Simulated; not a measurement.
# Yb2N4H8Ir, PBE: a self-consistent calculation at fixed positions

Program: an electronic-structure code (development build), plane waves with its own PAW datasets. The cell is a crystal's, with a point defect. It was generated, and needn't be a real material.

## Input

Lengths are in Å, energies in eV and positions fractional. Keys for the starting density, mixing and convergence are left out.

```yaml
crystal:
  lattice:
    - [0.094711, 5.131953, 0.021737]
    - [5.299981, 0.094711, -0.06882]
    - [2.766305, 2.591551, -5.230666]
  atoms:
    - { symbol: Yb, position: [0.99127, 0.007254, 0.982748], spin: 1.0 }
    - { symbol: Yb, position: [0.728632, 0.241171, 0.52232], spin: 1.0 }
    - { symbol: "N", position: [0.26969, 0.279472, 0.483322] }
    - { symbol: "N", position: [0.015118, 0.49374, 0.006467] }
    - { symbol: "N", position: [0.518708, 0.035537, 0.957498] }
    - { symbol: "N", position: [0.77222, 0.74799, 0.487081] }
    - { symbol: H, position: [0.325275, 0.458345, 0.385805] }
    - { symbol: H, position: [0.185248, 0.5513, 0.899071] }
    - { symbol: H, position: [0.303248, 0.151183, 0.371043] }
    - { symbol: H, position: [0.882722, 0.56629, 0.870758] }
    - { symbol: H, position: [0.440473, 0.098597, 0.125056] }
    - { symbol: H, position: [0.528055, 0.676142, 0.617347] }
    - { symbol: H, position: [0.446849, 0.792436, 0.116469] }
    - { symbol: H, position: [0.859372, 0.689412, 0.637329] }
    - { symbol: Ir, position: [0.584726, 0.542052, 0.991567], spin: 1.0 }
kpoints:
  mp_grid: { grid: [4, 4, 4], shift: [0.0, 0.5, 0.5] }
magnetization:
  spin_polarized: true
scf:
  occupations: { method: fermi_dirac }
hamiltonian:
  pseudopotentials: { kind: paw }
  xc: pbe
total_charge: -1
basis:
  ecutwfc: 420
```

## Result

- Free energy: -41174.5060 eV per cell, -2744.9671 eV per atom (its zero depends on the PAW datasets)
- Energy extrapolated to zero smearing: -41174.3866 eV per cell
- Valence electrons: 94
- k-points at the start of the run: 32
- Spin: collinear, with every site's spin moment under 0.01 μB

Electrons near each atom are the smooth valence density's integral over a sphere (radii in Å: Yb 1.40, N 1.02, H 0.66, Ir 1.40). The spheres may overlap, only waves up to 11 Å⁻¹ are summed, and the values aren't ionic charges.

| Atom | Electrons |
|---|---|
| Yb 1 | 22.08 |
| Yb 2 | 22.14 |
| N 3 | 5.36 |
| N 4 | 5.32 |
| N 5 | 5.04 |
| N 6 | 5.03 |
| H 7 | 1.38 |
| H 8 | 1.45 |
| H 9 | 0.76 |
| H 10 | 1.07 |
| H 11 | 0.76 |
| H 12 | 0.79 |
| H 13 | 0.81 |
| H 14 | 0.83 |
| Ir 15 | 16.47 |

Long-wave Fourier components of the smooth valence density, as its integral over the cell times exp(-iG·r), in electrons:

| h k l | d, Å | Re | Im |
|---|---|---|---|
| 0 0 1 | 5.206 | 14.3 | 6.06 |
| 0 1 1 | 4.772 | 7.53 | 22.9 |
| 0 1 0 | 4.671 | 5.40 | -17.1 |
| 1 0 0 | 4.618 | 4.34 | 26.6 |
| 1 0 1 | 4.585 | 5.88 | -10.0 |
| 1 1 1 | 3.753 | 8.51 | -7.37 |
| 1 -1 0 | 3.619 | 11.5 | -3.21 |
| 1 1 2 | 3.062 | 25.2 | -4.23 |
| 1 1 0 | 3.027 | 24.1 | -1.12 |
| 1 -1 -1 | 3.006 | 26.3 | 2.07 |
| 0 1 2 | 2.939 | 3.11 | -11.9 |
| 1 -1 1 | 2.938 | 26.7 | -0.73 |
| 1 0 -1 | 2.887 | 14.2 | -11.4 |
| 0 1 -1 | 2.868 | 5.33 | 15.9 |

This state isn't known to be the ground state.
